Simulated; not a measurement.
# Co2Pb4, a composed functional: a self-consistent calculation at fixed positions

Program: an electronic-structure code (development build), plane waves with its own PAW datasets. The cell is a known structure type with other elements put in, then strained and with its atoms displaced. It was generated, and needn't be a real material.

## Input

Lengths are in Å, energies in eV and positions fractional. Keys for the starting density, mixing and convergence are left out.

```yaml
crystal:
  lattice:
    - [-3.1618, 3.113556, 2.781088]
    - [3.159701, -3.158944, 2.830281]
    - [3.226985, 3.22413, -2.832665]
  atoms:
    - { symbol: Co, position: [0.208748, 0.214453, 0.029056] }
    - { symbol: Co, position: [0.638163, 0.678145, 0.916314] }
    - { symbol: Pb, position: [0.666822, 0.17496, 0.850131] }
    - { symbol: Pb, position: [0.08665, 0.276039, 0.452438] }
    - { symbol: Pb, position: [0.3255, 0.812818, 0.148664] }
    - { symbol: Pb, position: [0.78581, 0.6768, 0.543814] }
kpoints:
  mp_grid: { grid: [4, 4, 4], shift: [0.0, 0.0, 0.0] }
magnetization:
  spin_polarized: false
scf:
  occupations: { method: fermi_dirac }
  lower_state_search: "off"
hamiltonian:
  pseudopotentials: { kind: paw }
  xc: { exchange: r2scan, correlation: pbe }
basis:
  ecutwfc: 500
```

## Result

- Free energy: -57934.5838 eV per cell, -9655.7640 eV per atom (its zero depends on the PAW datasets)
- Energy extrapolated to zero smearing: -57934.5152 eV per cell
- Valence electrons: 90
- k-points at the start of the run: 36
- Spin: not polarised

Electrons near each atom are the smooth valence density's integral over a sphere (radii in Å: Co 1.39, Pb 1.40). The spheres may overlap, only waves up to 11 Å⁻¹ are summed, and the values aren't ionic charges.

| Atom | Electrons |
|---|---|
| Co 1 | 16.85 |
| Co 2 | 16.99 |
| Pb 3 | 12.22 |
| Pb 4 | 12.25 |
| Pb 5 | 12.23 |
| Pb 6 | 12.29 |

Long-wave Fourier components of the smooth valence density, as its integral over the cell times exp(-iG·r), in electrons:

| h k l | d, Å | Re | Im |
|---|---|---|---|
| 0 0 1 | 4.545 | 19.8 | 4.57 |
| 1 -1 0 | 4.452 | 20.3 | 7.50 |
| 0 1 -1 | 4.235 | 8.34 | 2.34 |
| 1 0 -1 | 4.216 | 6.00 | -1.13 |
| 0 1 0 | 4.214 | -0.84 | -1.67 |
| 1 0 0 | 4.167 | -4.47 | 1.29 |
| 1 -1 -1 | 3.193 | 2.85 | -3.55 |
| 1 -1 1 | 3.168 | 8.47 | 5.97 |
| 1 1 -1 | 2.805 | 6.36 | -6.85 |
| 1 0 -2 | 2.567 | 23.7 | 1.96 |
| 0 1 -2 | 2.564 | -8.93 | -1.67 |
| 0 1 1 | 2.551 | 3.35 | -4.54 |
| 1 0 1 | 2.534 | -31.1 | -11.9 |
| 1 -2 0 | 2.532 | -16.2 | -0.98 |

This state isn't known to be the ground state.
